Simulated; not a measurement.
# S2LaRb, B3LYP: a self-consistent calculation at fixed positions

Program: an electronic-structure code (development build), plane waves with its own PAW datasets. The cell is a known structure type with other elements put in, then strained and with its atoms displaced. It was generated, and needn't be a real material.

## Input

Lengths are in Å, energies in eV and positions fractional. Keys for the starting density, mixing and convergence are left out.

```yaml
crystal:
  lattice:
    - [4.370585, -0.004513, -0.030367]
    - [-2.189201, 3.685613, 0.032088]
    - [-0.051555, -2.420755, 7.842491]
  atoms:
    - { symbol: S, position: [0.240458, 0.5112, 0.742245] }
    - { symbol: S, position: [0.770298, 0.541954, 0.294952] }
    - { symbol: La, position: [0.51337, 0.955453, 0.473112] }
    - { symbol: Rb, position: [0.012195, 0.057065, 0.017486] }
kpoints:
  mp_grid: { grid: [3, 3, 1], shift: [0, 0, 0] }
magnetization:
  spin_polarized: false
scf:
  occupations: { method: methfessel_paxton, width: 0.0615 }
hamiltonian:
  pseudopotentials: { kind: paw }
  xc: b3lyp
basis:
  ecutwfc: 420
```

## Result

The hybrid ran on the mesh above. Its free energy and density were then corrected to a 5×5×3 mesh, by adding the change that a BLYP run showed between the two meshes.

- Free energy: -11366.0321 eV per cell, -2841.5080 eV per atom (its zero depends on the PAW datasets)
- Valence electrons: 32
- k-points at the start of the run: 5
- Spin: not polarised

Electrons near each atom are the smooth valence density's integral over a sphere (radii in Å: S 1.32, La 1.40, Rb 1.40). The spheres may overlap, only waves up to 11 Å⁻¹ are summed, and the values aren't ionic charges.

| Atom | Electrons |
|---|---|
| S 1 | 5.25 |
| S 2 | 5.45 |
| La 3 | 8.06 |
| Rb 4 | 7.48 |

Long-wave Fourier components of the smooth valence density, as its integral over the cell times exp(-iG·r), in electrons:

| h k l | d, Å | Re | Im |
|---|---|---|---|
| 0 0 1 | 7.853 | -3.01 | -2.01 |
| 0 0 2 | 3.926 | 3.53 | 2.40 |
| 1 -1 0 | 3.724 | 0.12 | 3.37 |
| 1 0 0 | 3.704 | 0.64 | 0.05 |
| 0 1 -1 | 3.634 | 0.36 | -1.91 |
| 1 0 -1 | 3.586 | 3.02 | -1.71 |
| 1 -1 1 | 3.567 | 3.08 | -0.27 |
| 0 1 0 | 3.524 | 2.73 | 0.79 |
| 1 -1 -1 | 3.194 | 13.7 | 1.00 |
| 1 0 1 | 3.156 | 14.4 | -1.33 |
| 0 1 -2 | 3.110 | 14.2 | -0.46 |
| 1 0 -2 | 2.947 | 1.81 | 2.43 |
| 1 -1 2 | 2.917 | 1.92 | 0.21 |
| 0 1 1 | 2.915 | 1.51 | -3.87 |

This state isn't known to be the ground state.
